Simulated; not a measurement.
# IAs4O6K, PBE: a self-consistent calculation at fixed positions

Program: an electronic-structure code (development build), plane waves with its own PAW datasets. The cell is strained, with displaced atoms. It was generated, and needn't be a real material.

## Input

Lengths are in Å, energies in eV and positions fractional. Keys for the starting density, mixing and convergence are left out.

```yaml
crystal:
  lattice:
    - [2.548462, 4.505027, 0.079337]
    - [-2.551623, 4.506852, 0.051666]
    - [0.048043, 0.131319, 9.255153]
  atoms:
    - { symbol: I, position: [0.018981, 0.972706, 0.991878] }
    - { symbol: As, position: [0.350919, 0.284607, 0.227058] }
    - { symbol: As, position: [0.674875, 0.632251, 0.22987] }
    - { symbol: As, position: [0.317224, 0.351328, 0.772588] }
    - { symbol: As, position: [0.628032, 0.68839, 0.758892] }
    - { symbol: O, position: [0.482222, 0.522224, 0.33398] }
    - { symbol: O, position: [0.465848, 0.980438, 0.334613] }
    - { symbol: O, position: [0.005741, 0.456722, 0.330326] }
    - { symbol: O, position: [0.005051, 0.492804, 0.676277] }
    - { symbol: O, position: [0.49068, 0.982727, 0.679947] }
    - { symbol: O, position: [0.507848, 0.51888, 0.660536] }
    - { symbol: K, position: [0.994454, 0.97929, 0.469123] }
kpoints:
  mp_grid: { grid: [4, 4, 2], shift: [0.5, 0.5, 0.0] }
magnetization:
  spin_polarized: false
scf:
  occupations: { method: fermi_dirac }
  lower_state_search: "off"
hamiltonian:
  pseudopotentials: { kind: paw }
  xc: pbe
basis:
  ecutwfc: 420
```

## Result

- Free energy: -31876.3121 eV per cell, -2656.3593 eV per atom (its zero depends on the PAW datasets)
- Energy extrapolated to zero smearing: -31876.3121 eV per cell
- Valence electrons: 122
- k-points at the start of the run: 16
- Spin: not polarised

Electrons near each atom are the smooth valence density's integral over a sphere (radii in Å: I 1.40, As 1.40, O 0.95, K 1.40). The spheres may overlap, only waves up to 11 Å⁻¹ are summed, and the values aren't ionic charges.

| Atom | Electrons |
|---|---|
| I 1 | 15.11 |
| As 2 | 15.18 |
| As 3 | 15.63 |
| As 4 | 15.15 |
| As 5 | 16.99 |
| O 6 | 5.85 |
| O 7 | 5.88 |
| O 8 | 5.85 |
| O 9 | 5.90 |
| O 10 | 6.14 |
| O 11 | 5.92 |
| K 12 | 7.84 |

Long-wave Fourier components of the smooth valence density, as the integral over the cell of the density times exp(-iG·r), in electrons:

| h k l | d, Å | Re | Im |
|---|---|---|---|
| 0 0 1 | 9.252 | -2.37 | -0.38 |
| 0 0 2 | 4.626 | -44.2 | 2.86 |
| 1 1 0 | 4.505 | -13.4 | -6.06 |
| 0 1 0 | 4.440 | -13.3 | 2.72 |
| 1 0 0 | 4.436 | -16.7 | -4.66 |
| 1 1 1 | 4.097 | 5.31 | 2.63 |
| 1 0 1 | 4.037 | 10.4 | -3.13 |
| 0 1 1 | 4.011 | 3.74 | -1.87 |
| 1 1 -1 | 4.005 | 10.0 | 2.77 |
| 0 1 -1 | 3.995 | 13.7 | 1.17 |
| 1 0 -1 | 3.964 | 6.76 | -0.20 |
| 1 1 2 | 3.275 | 40.0 | 10.0 |
| 1 0 2 | 3.240 | 44.6 | 4.58 |
| 0 1 2 | 3.211 | 38.7 | 6.59 |

This state isn't known to be the ground state.
